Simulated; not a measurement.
# Ti2Pb2O6, PBE +U: a self-consistent calculation at fixed positions

Program: an electronic-structure code (development build), plane waves with its own PAW datasets. The cell matches entry 1525905 of the Crystallography Open Database, at 0.969 times its volume per atom.

## Input

Lengths are in Å, energies in eV and positions fractional. Keys for the starting density, mixing and convergence are left out.

```yaml
crystal:
  lattice:
    - [3.85946083, 0.0, 4.1075368]
    - [0.0, 3.85946083, 0.0]
    - [3.85946083, 0.0, -4.1075368]
  atoms:
    - { symbol: Ti, position: [0.01685, 0.0, 0.98315] }
    - { symbol: Ti, position: [0.51685, 0.0, 0.48315] }
    - { symbol: Pb, position: [0.0, 0.5, 0.5] }
    - { symbol: Pb, position: [0.5, 0.5, 0.0] }
    - { symbol: O, position: [0.3044, 0.0, 0.6956] }
    - { symbol: O, position: [0.8044, 0.0, 0.1956] }
    - { symbol: O, position: [0.30615, 0.0, 0.19385] }
    - { symbol: O, position: [0.80615, 0.0, 0.69385] }
    - { symbol: O, position: [0.05615, 0.5, 0.94385] }
    - { symbol: O, position: [0.55615, 0.5, 0.44385] }
kpoints:
  mp_grid: { grid: [3, 5, 3], shift: [0.5, 0.5, 0.5] }
magnetization:
  spin_polarized: false
scf:
  occupations: { method: fermi_dirac }
hamiltonian:
  pseudopotentials: { kind: paw }
  xc: pbe
  hubbard:
    projectors: all-electron-ortho-atomic
    sites: [{ species: Ti, l: d, u_eff: 1.18 }]
basis:
  ecutwfc: 420
```

## Result

- Free energy: -32222.6276 eV per cell, -3222.2628 eV per atom (its zero depends on the PAW datasets)
- Energy extrapolated to zero smearing: -32222.6276 eV per cell
- Valence electrons: 88
- k-points at the start of the run: 12
- Spin: not polarised

Electrons near each atom are the smooth valence density's integral over a sphere (radii in Å: Ti 1.40, Pb 1.40, O 0.95). The spheres may overlap, only waves up to 11 Å⁻¹ are summed, and the values aren't ionic charges.

| Atom | Electrons |
|---|---|
| Ti 1 | 12.23 |
| Ti 2 | 12.23 |
| Pb 3 | 11.87 |
| Pb 4 | 11.87 |
| O 5 | 5.73 |
| O 6 | 5.73 |
| O 7 | 5.74 |
| O 8 | 5.74 |
| O 9 | 5.74 |
| O 10 | 5.74 |

Eigenvalues of the Hubbard occupation matrices (for one spin):

- Ti 1 3d: 0.16 0.20 0.20 0.28 0.30
- Ti 2 3d: 0.16 0.20 0.20 0.28 0.30

Long-wave Fourier components of the smooth valence density, as its integral over the cell times exp(-iG·r), in electrons:

| h k l | d, Å | Re | Im |
|---|---|---|---|
| 1 0 -1 | 4.107 | 5.72 | -10.5 |
| 0 1 0 | 3.860 | 8.65 | 0.00 |
| 1 0 1 | 3.860 | 8.65 | 0.00 |
| 0 0 2 | 2.813 | 20.6 | -2.57 |
| 1 1 -1 | 2.813 | 20.6 | 2.57 |
| 1 -1 -1 | 2.813 | 20.6 | 2.57 |
| 2 0 0 | 2.813 | 20.6 | 2.57 |
| 1 1 1 | 2.729 | 18.2 | 0.00 |
| 1 -1 1 | 2.729 | 18.2 | 0.00 |
| 2 1 0 | 2.273 | -16.1 | 11.5 |
| 2 -1 0 | 2.273 | -16.1 | 11.5 |
| 0 1 2 | 2.273 | -16.1 | -11.5 |
| 0 1 -2 | 2.273 | -16.1 | 11.5 |
| 2 0 -2 | 2.054 | 21.2 | -22.8 |

This state isn't known to be the ground state.
